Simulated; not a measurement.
# Ba2S6, PBE: a self-consistent calculation at fixed positions

Program: an electronic-structure code (development build), plane waves with its own PAW datasets. The cell is a known structure type with other elements put in, then strained and with its atoms displaced. It was generated, and needn't be a real material.

## Input

Lengths are in Å, energies in eV and positions fractional. Keys for the starting density, mixing and convergence are left out.

```yaml
crystal:
  lattice:
    - [6.813409, 0.007307, -0.003677]
    - [0.007307, 6.838668, 0.004231]
    - [-0.002146, 0.002469, 3.973687]
  atoms:
    - { symbol: Ba, position: [0.992995, 0.986835, 0.98204] }
    - { symbol: Ba, position: [0.506804, 0.505364, 0.99196] }
    - { symbol: S, position: [0.170187, 0.669691, 0.481584] }
    - { symbol: S, position: [0.671427, 0.826574, 0.517581] }
    - { symbol: S, position: [0.825171, 0.30403, 0.456992] }
    - { symbol: S, position: [0.318479, 0.187083, 0.530108] }
    - { symbol: S, position: [0.018043, 0.487247, 0.171433] }
    - { symbol: S, position: [0.527095, 0.001231, 0.800025] }
kpoints:
  mp_grid: { grid: [3, 3, 5], shift: [0.5, 0.0, 0.0] }
magnetization:
  spin_polarized: false
scf:
  occupations: { method: fermi_dirac }
  lower_state_search: "off"
hamiltonian:
  pseudopotentials: { kind: paw }
  xc: pbe
basis:
  ecutwfc: 420
```

## Result

- Free energy: -17319.4480 eV per cell, -2164.9310 eV per atom (its zero depends on the PAW datasets)
- Energy extrapolated to zero smearing: -17319.4479 eV per cell
- Valence electrons: 56
- k-points at the start of the run: 23
- Spin: not polarised

Electrons near each atom are the smooth valence density's integral over a sphere (radii in Å: Ba 1.40, S 1.32). The spheres may overlap, only waves up to 11 Å⁻¹ are summed, and the values aren't ionic charges.

| Atom | Electrons |
|---|---|
| Ba 1 | 7.40 |
| Ba 2 | 7.39 |
| S 3 | 5.48 |
| S 4 | 5.67 |
| S 5 | 5.38 |
| S 6 | 5.33 |
| S 7 | 5.50 |
| S 8 | 5.66 |

Long-wave Fourier components of the smooth valence density, as its integral over the cell times exp(-iG·r), in electrons:

| h k l | d, Å | Re | Im |
|---|---|---|---|
| 0 1 0 | 6.839 | 0.17 | -0.12 |
| 1 0 0 | 6.813 | 0.27 | 0.87 |
| 1 1 0 | 4.832 | 0.60 | 1.84 |
| 1 -1 0 | 4.822 | 0.85 | 2.20 |
| 0 0 1 | 3.974 | -1.67 | 0.79 |
| 0 1 1 | 3.438 | -1.12 | 7.21 |
| 1 0 -1 | 3.434 | 0.56 | 6.68 |
| 0 1 -1 | 3.434 | -0.16 | -6.13 |
| 1 0 1 | 3.431 | 0.19 | -5.74 |
| 0 2 0 | 3.419 | 6.25 | 0.51 |
| 2 0 0 | 3.407 | 6.85 | -1.99 |
| 1 1 1 | 3.069 | 6.23 | -1.29 |
| 1 1 -1 | 3.069 | 7.57 | 1.15 |
| 1 -1 -1 | 3.069 | 6.58 | -2.46 |

This state isn't known to be the ground state.
